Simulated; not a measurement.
# Si4Cl4Te4, a composed functional: a self-consistent calculation at fixed positions

Program: an electronic-structure code (development build), plane waves with its own PAW datasets. The cell is a known structure type with other elements put in, at an estimated volume. It was generated, and needn't be a real material.

## Input

Lengths are in Å, energies in eV and positions fractional. Keys for the starting density, mixing and convergence are left out.

```yaml
crystal:
  lattice:
    - [5.767059, 0.0, 0.0]
    - [0.0, 14.256028, 0.0]
    - [0.0, 0.0, 4.02275]
  atoms:
    - { symbol: Si, position: [0.0208, 0.3135, 0.0] }
    - { symbol: Si, position: [0.9792, 0.6865, 0.0] }
    - { symbol: Si, position: [0.5208, 0.1865, 0.5] }
    - { symbol: Si, position: [0.4792, 0.8135, 0.5] }
    - { symbol: Cl, position: [0.2636, 0.428, 0.0] }
    - { symbol: Cl, position: [0.7364, 0.572, 0.0] }
    - { symbol: Cl, position: [0.7636, 0.072, 0.5] }
    - { symbol: Cl, position: [0.2364, 0.928, 0.5] }
    - { symbol: Te, position: [0.245, 0.1563, 0.0] }
    - { symbol: Te, position: [0.755, 0.8437, 0.0] }
    - { symbol: Te, position: [0.745, 0.3437, 0.5] }
    - { symbol: Te, position: [0.255, 0.6563, 0.5] }
kpoints:
  mp_grid: { grid: [3, 2, 5], shift: [0.5, 0.0, 0.0] }
magnetization:
  spin_polarized: false
scf:
  occupations: { method: fermi_dirac }
  lower_state_search: "off"
hamiltonian:
  pseudopotentials: { kind: paw }
  xc: { exchange: b88, correlation: pbe }
basis:
  ecutwfc: 420
```

## Result

- Free energy: -34893.9227 eV per cell, -2907.8269 eV per atom (its zero depends on the PAW datasets)
- Energy extrapolated to zero smearing: -34893.7813 eV per cell
- Valence electrons: 108
- k-points at the start of the run: 12
- Spin: not polarised

Electrons near each atom are the smooth valence density's integral over a sphere (radii in Å: Si 1.40, Cl 1.28, Te 1.40). The spheres may overlap, only waves up to 11 Å⁻¹ are summed, and the values aren't ionic charges.

| Atom | Electrons |
|---|---|
| Si 1 | 3.41 |
| Si 2 | 3.41 |
| Si 3 | 3.41 |
| Si 4 | 3.41 |
| Cl 5 | 6.24 |
| Cl 6 | 6.24 |
| Cl 7 | 6.24 |
| Cl 8 | 6.24 |
| Te 9 | 14.17 |
| Te 10 | 14.17 |
| Te 11 | 14.17 |
| Te 12 | 14.17 |

Long-wave Fourier components of the smooth valence density, as its integral over the cell times exp(-iG·r), in electrons:

| h k l | d, Å | Re | Im |
|---|---|---|---|
| 0 2 0 | 7.128 | -15.2 | 0.00 |
| 1 1 0 | 5.346 | -1.31 | 0.00 |
| 1 -1 0 | 5.346 | -1.31 | 0.00 |
| 1 2 0 | 4.483 | -28.3 | 0.00 |
| 1 -2 0 | 4.483 | 28.3 | 0.00 |
| 0 1 1 | 3.872 | 5.80 | 0.00 |
| 0 1 -1 | 3.872 | 5.80 | 0.00 |
| 1 3 0 | 3.667 | 4.79 | 0.00 |
| 1 -3 0 | 3.667 | 4.79 | 0.00 |
| 0 4 0 | 3.564 | -34.3 | 0.00 |
| 1 0 1 | 3.299 | 5.04 | 0.00 |
| 1 0 -1 | 3.299 | 5.04 | 0.00 |
| 1 1 1 | 3.214 | -40.3 | 0.00 |
| 1 1 -1 | 3.214 | -40.3 | 0.00 |

This state isn't known to be the ground state.
